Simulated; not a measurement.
# Tl4Hf2Se6S, a composed functional: a self-consistent calculation at fixed positions

Program: an electronic-structure code (development build), plane waves with its own PAW datasets. The cell is a crystal's, with a point defect. It was generated, and needn't be a real material.

## Input

Lengths are in Å, energies in eV and positions fractional. Keys for the starting density, mixing and convergence are left out.

```yaml
crystal:
  lattice:
    - [8.445325, 0.099397, -0.039391]
    - [0.047309, 4.158317, -0.009972]
    - [-1.474472, -0.043818, 10.483712]
  atoms:
    - { symbol: Tl, position: [0.054928, 0.282365, 0.655402] }
    - { symbol: Tl, position: [0.928649, 0.726898, 0.34839] }
    - { symbol: Tl, position: [0.758052, 0.253292, 0.002246] }
    - { symbol: Tl, position: [0.247375, 0.731776, 0.003568] }
    - { symbol: Hf, position: [0.415067, 0.274045, 0.326427] }
    - { symbol: Hf, position: [0.587012, 0.753358, 0.653995] }
    - { symbol: Se, position: [0.137253, 0.242468, 0.183147] }
    - { symbol: Se, position: [0.882754, 0.731156, 0.820277] }
    - { symbol: Se, position: [0.442273, 0.285272, 0.780431] }
    - { symbol: Se, position: [0.538621, 0.773835, 0.20081] }
    - { symbol: Se, position: [0.687683, 0.272913, 0.527339] }
    - { symbol: Se, position: [0.318195, 0.778184, 0.485539] }
    - { symbol: S, position: [0.942278, 0.643469, 0.1057] }
kpoints:
  mp_grid: { grid: [2, 4, 2], shift: [0.0, 0.0, 0.5] }
magnetization:
  spin_polarized: false
scf:
  occupations: { method: fermi_dirac }
  lower_state_search: "off"
hamiltonian:
  pseudopotentials: { kind: paw }
  xc:
    exchange: { pbe: { weight: 1.0, kappa: 0.787, mu: 0.2596 } }
    correlation: lyp
basis:
  ecutwfc: 420
```

## Result

- Free energy: -111355.2976 eV per cell, -8565.7921 eV per atom (its zero depends on the PAW datasets)
- Energy extrapolated to zero smearing: -111355.2439 eV per cell
- Valence electrons: 206
- k-points at the start of the run: 8
- Spin: not polarised

Electrons near each atom are the smooth valence density's integral over a sphere (radii in Å: Tl 1.40, Hf 1.40, Se 1.40, S 1.32). The spheres may overlap, only waves up to 11 Å⁻¹ are summed, and the values aren't ionic charges.

| Atom | Electrons |
|---|---|
| Tl 1 | 11.16 |
| Tl 2 | 11.22 |
| Tl 3 | 11.31 |
| Tl 4 | 11.22 |
| Hf 5 | 23.73 |
| Hf 6 | 23.76 |
| Se 7 | 15.11 |
| Se 8 | 14.99 |
| Se 9 | 14.99 |
| Se 10 | 15.06 |
| Se 11 | 15.17 |
| Se 12 | 15.10 |
| S 13 | 5.44 |

Long-wave Fourier components of the smooth valence density, as its integral over the cell times exp(-iG·r), in electrons:

| h k l | d, Å | Re | Im |
|---|---|---|---|
| 0 0 1 | 10.477 | -20.8 | -3.65 |
| 1 0 0 | 8.356 | -34.1 | 0.49 |
| 1 0 -1 | 7.045 | 53.7 | -0.74 |
| 1 0 1 | 6.118 | -0.09 | -1.05 |
| 0 0 2 | 5.238 | -21.8 | -12.1 |
| 1 0 -2 | 4.757 | 3.20 | 2.38 |
| 2 0 0 | 4.178 | 19.5 | 7.72 |
| 1 0 2 | 4.176 | 20.6 | 7.53 |
| 0 1 0 | 4.157 | -10.8 | 3.54 |
| 2 0 -1 | 4.088 | -18.0 | 3.64 |
| 0 1 -1 | 3.871 | 12.6 | 4.34 |
| 0 1 1 | 3.858 | -14.2 | -1.51 |
| 1 1 0 | 3.756 | -15.8 | 0.35 |
| 2 0 1 | 3.702 | -2.11 | 2.46 |

This state isn't known to be the ground state.
